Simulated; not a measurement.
# Si2Ni6B, r2SCAN: a self-consistent calculation at fixed positions

Program: an electronic-structure code (development build), plane waves with its own PAW datasets. The cell is a known structure type with other elements put in, at an estimated volume. It was generated, and needn't be a real material.

## Input

Lengths are in Å, energies in eV and positions fractional. Keys for the starting density, mixing and convergence are left out.

```yaml
crystal:
  lattice:
    - [3.141241, 5.440787, 0.0]
    - [-3.141241, 5.440787, 0.0]
    - [0.0, 0.0, 3.083011]
  atoms:
    - { symbol: Si, position: [0.3333, 0.3334, 0.5] }
    - { symbol: Si, position: [0.6667, 0.6666, 0.5] }
    - { symbol: Ni, position: [0.5996, 0.4004, 0.0] }
    - { symbol: Ni, position: [0.4004, 0.0, 0.0] }
    - { symbol: Ni, position: [0.0, 0.5996, 0.0] }
    - { symbol: Ni, position: [0.2418, 0.7582, 0.5] }
    - { symbol: Ni, position: [0.7582, 0.0, 0.5] }
    - { symbol: Ni, position: [0.0, 0.2418, 0.5] }
    - { symbol: B, position: [0.0, 0.0, 0.0] }
kpoints:
  mp_grid: { grid: [4, 4, 6], shift: [0.0, 0.0, 0.0] }
magnetization:
  spin_polarized: false
scf:
  occupations: { method: fermi_dirac }
  lower_state_search: "off"
hamiltonian:
  pseudopotentials: { kind: paw }
  xc: r2scan
basis:
  ecutwfc: 500
```

## Result

- Free energy: -36509.2261 eV per cell, -4056.5807 eV per atom (its zero depends on the PAW datasets)
- Energy extrapolated to zero smearing: -36509.1461 eV per cell
- Valence electrons: 119
- k-points at the start of the run: 28
- Spin: not polarised

Electrons near each atom are the smooth valence density's integral over a sphere (radii in Å: Si 1.40, Ni 1.38, B 1.15). The spheres may overlap, only waves up to 11 Å⁻¹ are summed, and the values aren't ionic charges.

| Atom | Electrons |
|---|---|
| Si 1 | 3.59 |
| Si 2 | 3.59 |
| Ni 3 | 17.71 |
| Ni 4 | 17.71 |
| Ni 5 | 17.71 |
| Ni 6 | 17.86 |
| Ni 7 | 17.86 |
| Ni 8 | 17.86 |
| B 9 | 2.69 |

Long-wave Fourier components of the smooth valence density, as its integral over the cell times exp(-iG·r), in electrons:

| h k l | d, Å | Re | Im |
|---|---|---|---|
| 0 1 0 | 5.441 | 7.54 | 0.00 |
| 1 1 0 | 5.441 | 7.55 | 0.00 |
| 1 0 0 | 5.441 | 7.55 | 0.00 |
| 1 2 0 | 3.141 | -26.9 | -3.14 |
| 1 -1 0 | 3.141 | -26.9 | -3.14 |
| 2 1 0 | 3.141 | -26.9 | 3.14 |
| 0 0 1 | 3.083 | -0.85 | 0.00 |
| 0 2 0 | 2.720 | 8.67 | 0.00 |
| 2 2 0 | 2.720 | 8.67 | 0.00 |
| 2 0 0 | 2.720 | 8.67 | 0.00 |
| 0 1 1 | 2.682 | -20.4 | 0.00 |
| 0 1 -1 | 2.682 | -20.4 | 0.00 |
| 1 0 1 | 2.682 | -20.4 | 0.00 |
| 1 0 -1 | 2.682 | -20.4 | 0.00 |

This state isn't known to be the ground state.
